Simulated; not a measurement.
# Lu2S2, r2SCAN with spin-orbit coupling: a self-consistent calculation at fixed positions

Program: an electronic-structure code (development build), plane waves with its own PAW datasets. The cell is strained, with displaced atoms. It was generated, and needn't be a real material.

## Input

Lengths are in Å, energies in eV and positions fractional. Keys for the starting density, mixing and convergence are left out.

```yaml
crystal:
  lattice:
    - [-2.664146, -0.034311, 2.681596]
    - [2.701932, 0.011295, 2.719381]
    - [0.045606, 5.316433, -0.023016]
  atoms:
    - { symbol: Lu, position: [0.988264, 0.001206, 0.00487] }
    - { symbol: Lu, position: [0.465761, 0.473327, 0.495829] }
    - { symbol: S, position: [0.985254, 0.024003, 0.500151] }
    - { symbol: S, position: [0.489042, 0.518138, 0.978683] }
kpoints:
  mp_grid: { grid: [5, 5, 4], shift: [0.5, 0.0, 0.5] }
magnetization:
  noncollinear: true
  spin_orbit: true
scf:
  occupations: { method: gaussian, width: 0.1528 }
hamiltonian:
  pseudopotentials: { kind: paw_fr }
  xc: r2scan
basis:
  ecutwfc: 500
```

## Result

- Free energy: -31256.8494 eV per cell, -7814.2123 eV per atom (its zero depends on the PAW datasets)
- Energy extrapolated to zero smearing: -31256.8373 eV per cell
- Valence electrons: 62
- k-points at the start of the run: 50
- Spin: spinor wavefunctions, with every site's spin moment under 0.01 μB

Electrons near each atom are the smooth valence density's integral over a sphere (radii in Å: Lu 1.40, S 1.32). The spheres may overlap, only waves up to 11 Å⁻¹ are summed, and the values aren't ionic charges.

| Atom | Electrons |
|---|---|
| Lu 1 | 23.03 |
| Lu 2 | 23.07 |
| S 3 | 5.65 |
| S 4 | 5.62 |

Long-wave Fourier components of the smooth valence density, as the integral over the cell of the density times exp(-iG·r), in electrons:

| h k l | d, Å | Re | Im |
|---|---|---|---|
| 0 0 1 | 5.316 | -0.05 | -0.61 |
| 0 1 0 | 3.833 | 0.25 | -3.55 |
| 1 0 0 | 3.780 | 0.39 | -2.63 |
| 0 1 1 | 3.118 | 29.2 | 3.12 |
| 1 0 -1 | 3.107 | 29.1 | 5.07 |
| 0 1 -1 | 3.100 | 29.4 | 4.05 |
| 1 0 1 | 3.054 | 28.8 | 4.10 |
| 1 1 0 | 2.700 | 35.3 | 6.87 |
| 1 -1 0 | 2.683 | 36.2 | 2.96 |
| 0 0 2 | 2.658 | 35.9 | 0.40 |
| 1 1 -1 | 2.416 | 0.84 | -3.96 |
| 1 -1 -1 | 2.412 | -0.05 | 1.01 |
| 1 1 1 | 2.399 | 1.20 | -5.09 |
| 1 -1 1 | 2.378 | -0.03 | -0.21 |

This state isn't known to be the ground state.
